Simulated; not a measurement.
# ReN2F6, r2SCAN: a self-consistent calculation at fixed positions

Program: an electronic-structure code (development build), plane waves with its own PAW datasets. The cell is strained, with displaced atoms. It was generated, and needn't be a real material.

## Input

Lengths are in Å, energies in eV and positions fractional. Keys for the starting density, mixing and convergence are left out.

```yaml
crystal:
  lattice:
    - [2.792845, 4.979747, 0.034542]
    - [-3.02019, 5.111005, 0.039905]
    - [-0.004172, 0.033442, 4.577046]
  atoms:
    - { symbol: Re, position: [0.011492, 0.999873, 0.977483] }
    - { symbol: "N", position: [0.674183, 0.650663, 0.678809] }
    - { symbol: "N", position: [0.349388, 0.338466, 0.301701] }
    - { symbol: F, position: [0.326287, 0.869297, 0.221121] }
    - { symbol: F, position: [0.833332, 0.318413, 0.188986] }
    - { symbol: F, position: [0.848908, 0.840768, 0.215217] }
    - { symbol: F, position: [0.1587, 0.159976, 0.764352] }
    - { symbol: F, position: [0.155634, 0.702408, 0.744125] }
    - { symbol: F, position: [0.688472, 0.15273, 0.772866] }
kpoints:
  mp_grid: { grid: [4, 4, 4], shift: [0.5, 0.0, 0.0] }
magnetization:
  spin_polarized: false
scf:
  occupations: { method: fermi_dirac, width: 0.1426 }
  lower_state_search: "off"
hamiltonian:
  pseudopotentials: { kind: paw }
  xc: r2scan
basis:
  ecutwfc: 500
```

## Result

- Free energy: -16491.0259 eV per cell, -1832.3362 eV per atom (its zero depends on the PAW datasets)
- Energy extrapolated to zero smearing: -16490.4445 eV per cell
- Valence electrons: 67
- k-points at the start of the run: 32
- Spin: not polarised

Electrons near each atom are the smooth valence density's integral over a sphere (radii in Å: Re 1.40, N 1.02, F 0.96). The spheres may overlap, only waves up to 11 Å⁻¹ are summed, and the values aren't ionic charges.

| Atom | Electrons |
|---|---|
| Re 1 | 14.52 |
| N 2 | 3.99 |
| N 3 | 3.98 |
| F 4 | 6.67 |
| F 5 | 6.68 |
| F 6 | 6.67 |
| F 7 | 6.73 |
| F 8 | 6.70 |
| F 9 | 6.71 |

Long-wave Fourier components of the smooth valence density, as its integral over the cell times exp(-iG·r), in electrons:

| h k l | d, Å | Re | Im |
|---|---|---|---|
| 0 1 0 | 5.134 | 17.1 | -0.41 |
| 1 1 0 | 5.041 | 16.0 | -1.41 |
| 1 0 0 | 4.938 | 15.4 | -0.13 |
| 0 0 1 | 4.577 | 13.7 | 1.88 |
| 0 1 1 | 3.431 | 14.3 | -0.61 |
| 1 1 1 | 3.413 | 8.41 | 0.64 |
| 0 1 -1 | 3.402 | 8.75 | -2.84 |
| 1 0 1 | 3.367 | 14.2 | 3.93 |
| 1 1 -1 | 3.364 | 13.6 | -4.26 |
| 1 0 -1 | 3.347 | 7.92 | -1.12 |
| 1 2 0 | 2.967 | 3.22 | -1.22 |
| 1 -1 0 | 2.904 | 3.49 | -2.71 |
| 2 1 0 | 2.854 | 3.00 | 0.52 |
| 0 2 0 | 2.567 | -8.78 | 1.18 |

This state isn't known to be the ground state.
